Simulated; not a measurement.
# Zr4Rh4, r2SCAN: a self-consistent calculation at fixed positions

Program: an electronic-structure code (development build), plane waves with its own PAW datasets. The cell is strained, with displaced atoms. It was generated, and needn't be a real material.

## Input

Lengths are in Å, energies in eV and positions fractional. Keys for the starting density, mixing and convergence are left out.

```yaml
crystal:
  lattice:
    - [6.457975, 3.138083, 0.020539]
    - [-0.052396, 6.380957, -0.090215]
    - [0.032823, -0.045107, 3.313762]
  atoms:
    - { symbol: Zr, position: [0.251912, 0.120469, 0.579298] }
    - { symbol: Zr, position: [0.243093, 0.606127, 0.455211] }
    - { symbol: Zr, position: [0.745446, 0.360353, 0.468603] }
    - { symbol: Zr, position: [0.755562, 0.894102, 0.498016] }
    - { symbol: Rh, position: [0.00656, 0.98236, 0.989884] }
    - { symbol: Rh, position: [0.001908, 0.534929, 0.042049] }
    - { symbol: Rh, position: [0.488622, 0.257078, 0.975723] }
    - { symbol: Rh, position: [0.502828, 0.741313, 0.975212] }
kpoints:
  mp_grid: { grid: [3, 3, 5], shift: [0.5, 0.5, 0.0] }
magnetization:
  spin_polarized: false
scf:
  occupations: { method: fermi_dirac }
  lower_state_search: "off"
hamiltonian:
  pseudopotentials: { kind: paw }
  xc: r2scan
basis:
  ecutwfc: 500
```

## Result

- Free energy: -42446.6157 eV per cell, -5305.8270 eV per atom (its zero depends on the PAW datasets)
- Energy extrapolated to zero smearing: -42446.4764 eV per cell
- Valence electrons: 116
- k-points at the start of the run: 23
- Spin: not polarised

Electrons near each atom are the smooth valence density's integral over a sphere (radii in Å: Zr 1.40, Rh 1.40). The spheres may overlap, only waves up to 11 Å⁻¹ are summed, and the values aren't ionic charges.

| Atom | Electrons |
|---|---|
| Zr 1 | 10.14 |
| Zr 2 | 10.34 |
| Zr 3 | 10.10 |
| Zr 4 | 10.22 |
| Rh 5 | 16.54 |
| Rh 6 | 16.57 |
| Rh 7 | 16.58 |
| Rh 8 | 16.36 |

Long-wave Fourier components of the smooth valence density, as the integral over the cell of the density times exp(-iG·r), in electrons:

| h k l | d, Å | Re | Im |
|---|---|---|---|
| 1 0 0 | 6.483 | 0.42 | -1.63 |
| 0 1 0 | 5.760 | -0.36 | 2.79 |
| 1 1 0 | 5.688 | 1.33 | 7.20 |
| 1 -1 0 | 3.604 | 1.85 | -3.39 |
| 2 1 0 | 3.552 | 0.57 | 6.18 |
| 0 0 1 | 3.312 | 20.7 | 1.21 |
| 2 0 0 | 3.241 | 19.9 | -0.32 |
| 1 2 0 | 3.189 | 19.2 | -3.77 |
| 1 0 1 | 2.973 | 2.11 | -7.47 |
| 1 0 -1 | 2.926 | -2.74 | 3.50 |
| 0 1 -1 | 2.914 | -3.26 | -2.95 |
| 1 1 -1 | 2.882 | -3.27 | 1.27 |
| 0 2 0 | 2.880 | 0.80 | -2.50 |
| 2 2 0 | 2.844 | -3.47 | -4.35 |

This state isn't known to be the ground state.
